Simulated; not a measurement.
# PbCdLi2, PBE: a self-consistent calculation at fixed positions

Program: an electronic-structure code (development build), plane waves with its own PAW datasets. The cell is strained, with displaced atoms. It was generated, and needn't be a real material.

## Input

Lengths are in Å, energies in eV and positions fractional. Keys for the starting density, mixing and convergence are left out.

```yaml
crystal:
  lattice:
    - [-0.037981, 3.401683, 3.414502]
    - [3.401447, -0.012313, 3.388834]
    - [3.407629, 3.382198, -0.018496]
  atoms:
    - { symbol: Pb, position: [0.491847, 0.501309, 0.495322] }
    - { symbol: Cd, position: [0.001229, 0.998296, 0.004924] }
    - { symbol: Li, position: [0.254728, 0.249507, 0.24872] }
    - { symbol: Li, position: [0.747674, 0.757093, 0.766778] }
kpoints:
  mp_grid: { grid: [5, 5, 5], shift: [0.0, 0.0, 0.5] }
magnetization:
  spin_polarized: false
scf:
  occupations: { method: cold, width: 0.0183 }
  lower_state_search: "off"
hamiltonian:
  pseudopotentials: { kind: paw }
  xc: pbe
basis:
  ecutwfc: 420
```

## Result

- Free energy: -20571.2815 eV per cell, -5142.8204 eV per atom (its zero depends on the PAW datasets)
- Energy extrapolated to zero smearing: -20571.2815 eV per cell
- Valence electrons: 40
- k-points at the start of the run: 63
- Spin: not polarised

Electrons near each atom are the smooth valence density's integral over a sphere (radii in Å: Pb 1.40, Cd 1.40, Li 1.40). The spheres may overlap, only waves up to 11 Å⁻¹ are summed, and the values aren't ionic charges.

| Atom | Electrons |
|---|---|
| Pb 1 | 12.08 |
| Cd 2 | 18.68 |
| Li 3 | 2.70 |
| Li 4 | 2.70 |

Long-wave Fourier components of the smooth valence density, as its integral over the cell times exp(-iG·r), in electrons:

| h k l | d, Å | Re | Im |
|---|---|---|---|
| 1 0 0 | 3.970 | 6.04 | -0.61 |
| 0 0 1 | 3.940 | 6.41 | -0.77 |
| 0 1 0 | 3.931 | 6.22 | 0.24 |
| 1 1 1 | 3.912 | 5.89 | -1.10 |
| 0 1 1 | 3.423 | 19.1 | 0.16 |
| 1 1 0 | 3.411 | 19.0 | 0.52 |
| 1 0 1 | 3.398 | 19.0 | 0.34 |
| 1 0 -1 | 2.432 | 20.3 | 0.52 |
| 1 -1 0 | 2.423 | 20.3 | 0.17 |
| 2 1 1 | 2.410 | 20.1 | 0.02 |
| 0 1 -1 | 2.405 | 20.1 | 0.35 |
| 1 2 1 | 2.401 | 20.1 | -0.15 |
| 1 1 2 | 2.401 | 20.0 | -0.50 |
| 1 -1 -1 | 2.075 | 5.46 | 0.01 |

This state isn't known to be the ground state.
